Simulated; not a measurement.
# Mg8Ti8O24, r2SCAN: a self-consistent calculation at fixed positions

Program: an electronic-structure code (development build), plane waves with its own PAW datasets. The cell is a slab in vacuum. It was generated, and needn't be a real material.

## Input

Lengths are in Å, energies in eV and positions fractional. Keys for the starting density, mixing and convergence are left out.

```yaml
crystal:
  lattice:
    - [5.496892, 0.0, 0.0]
    - [-0.001453, 5.072834, 0.0]
    - [0.0, 0.0, 25.644129]
  atoms:
    - { symbol: Mg, position: [0.304364, 0.614407, 0.080317] }
    - { symbol: Mg, position: [0.714733, 0.132476, 0.222614] }
    - { symbol: Mg, position: [0.163846, 0.62293, 0.371895] }
    - { symbol: Mg, position: [0.588825, 0.114633, 0.509138] }
    - { symbol: Mg, position: [0.336489, 0.135677, 0.139045] }
    - { symbol: Mg, position: [0.765002, 0.622031, 0.287943] }
    - { symbol: Mg, position: [0.205145, 0.13291, 0.427283] }
    - { symbol: Mg, position: [0.624398, 0.62073, 0.57583] }
    - { symbol: Ti, position: [0.844636, 0.633994, 0.137555] }
    - { symbol: Ti, position: [0.265767, 0.137532, 0.285185] }
    - { symbol: Ti, position: [0.690215, 0.622552, 0.431472] }
    - { symbol: Ti, position: [0.124731, 0.118588, 0.575013] }
    - { symbol: Ti, position: [0.791818, 0.130536, 0.078661] }
    - { symbol: Ti, position: [0.222332, 0.631144, 0.222872] }
    - { symbol: Ti, position: [0.641923, 0.136634, 0.371013] }
    - { symbol: Ti, position: [0.063684, 0.62363, 0.514966] }
    - { symbol: O, position: [0.940991, 0.796669, 0.067957] }
    - { symbol: O, position: [0.373128, 0.303296, 0.214766] }
    - { symbol: O, position: [0.792986, 0.811869, 0.357926] }
    - { symbol: O, position: [0.217123, 0.298486, 0.503777] }
    - { symbol: O, position: [0.764785, 0.263062, 0.009273] }
    - { symbol: O, position: [0.179812, 0.76392, 0.15625] }
    - { symbol: O, position: [0.640732, 0.248684, 0.30106] }
    - { symbol: O, position: [0.050475, 0.773487, 0.445812] }
    - { symbol: O, position: [0.038019, 0.329988, 0.107985] }
    - { symbol: O, position: [0.478976, 0.82464, 0.251217] }
    - { symbol: O, position: [0.918259, 0.320083, 0.396665] }
    - { symbol: O, position: [0.319552, 0.825889, 0.541932] }
    - { symbol: O, position: [0.291491, 0.439433, 0.004507] }
    - { symbol: O, position: [0.718748, 0.960945, 0.146143] }
    - { symbol: O, position: [0.126061, 0.457493, 0.293302] }
    - { symbol: O, position: [0.561574, 0.950755, 0.439675] }
    - { symbol: O, position: [0.433463, 0.983428, 0.061465] }
    - { symbol: O, position: [0.869763, 0.472024, 0.207722] }
    - { symbol: O, position: [0.296999, 0.985387, 0.352191] }
    - { symbol: O, position: [0.701346, 0.486145, 0.497111] }
    - { symbol: O, position: [0.583784, 0.431235, 0.109168] }
    - { symbol: O, position: [0.018652, 0.937332, 0.25532] }
    - { symbol: O, position: [0.43646, 0.433634, 0.397354] }
    - { symbol: O, position: [0.859585, 0.918812, 0.547413] }
kpoints:
  mp_grid: { grid: [4, 4, 1], shift: [0.0, 0.5, 0.0] }
magnetization:
  spin_polarized: false
scf:
  occupations: { method: gaussian, width: 0.0355 }
  lower_state_search: "off"
hamiltonian:
  pseudopotentials: { kind: paw }
  xc: r2scan
basis:
  ecutwfc: 500
```

## Result

- Free energy: -49134.2872 eV per cell, -1228.3572 eV per atom (its zero depends on the PAW datasets)
- Energy extrapolated to zero smearing: -49134.2806 eV per cell
- Valence electrons: 320
- k-points at the start of the run: 8
- Spin: not polarised

Electrons near each atom are the smooth valence density's integral over a sphere (radii in Å: Mg 1.40, Ti 1.40, O 0.95). The spheres may overlap, only waves up to 11 Å⁻¹ are summed, and the values aren't ionic charges.

| Atom | Electrons |
|---|---|
| Mg 1 | 9.54 |
| Mg 2 | 9.62 |
| Mg 3 | 9.66 |
| Mg 4 | 9.51 |
| Mg 5 | 9.34 |
| Mg 6 | 9.42 |
| Mg 7 | 9.59 |
| Mg 8 | 9.01 |
| Ti 9 | 12.08 |
| Ti 10 | 12.05 |
| Ti 11 | 12.03 |
| Ti 12 | 11.03 |
| Ti 13 | 12.00 |
| Ti 14 | 12.04 |
| Ti 15 | 12.07 |
| Ti 16 | 11.80 |
| O 17 | 5.66 |
| O 18 | 5.81 |
| O 19 | 5.77 |
| O 20 | 5.75 |
| O 21 | 5.32 |
| O 22 | 5.82 |
| O 23 | 5.78 |
| O 24 | 5.76 |
| O 25 | 5.83 |
| O 26 | 5.79 |
| O 27 | 5.79 |
| O 28 | 5.78 |
| O 29 | 5.16 |
| O 30 | 5.84 |
| O 31 | 5.82 |
| O 32 | 5.86 |
| O 33 | 5.48 |
| O 34 | 5.77 |
| O 35 | 5.82 |
| O 36 | 5.83 |
| O 37 | 5.82 |
| O 38 | 5.78 |
| O 39 | 5.86 |
| O 40 | 5.80 |

Long-wave Fourier components of the smooth valence density, as its integral over the cell times exp(-iG·r), in electrons:

| h k l | d, Å | Re | Im |
|---|---|---|---|
| 0 0 1 | 25.644 | -56.9 | -158 |
| 0 0 2 | 12.822 | 32.3 | -25.6 |
| 0 0 3 | 8.548 | -34.4 | -20.9 |
| 0 0 4 | 6.411 | 1.00 | -32.8 |
| 1 0 0 | 5.497 | 1.89 | 1.77 |
| 1 0 1 | 5.375 | 0.40 | 3.28 |
| 1 0 -1 | 5.375 | -0.41 | 1.14 |
| 0 0 5 | 5.129 | -9.27 | 4.33 |
| 0 1 0 | 5.073 | -0.87 | -2.59 |
| 1 0 2 | 5.052 | 1.40 | -2.21 |
| 1 0 -2 | 5.052 | -0.47 | 13.8 |
| 0 1 1 | 4.976 | -9.38 | -7.57 |
| 0 1 -1 | 4.976 | -2.28 | -11.2 |
| 0 1 2 | 4.717 | 5.08 | -0.08 |

This state isn't known to be the ground state.
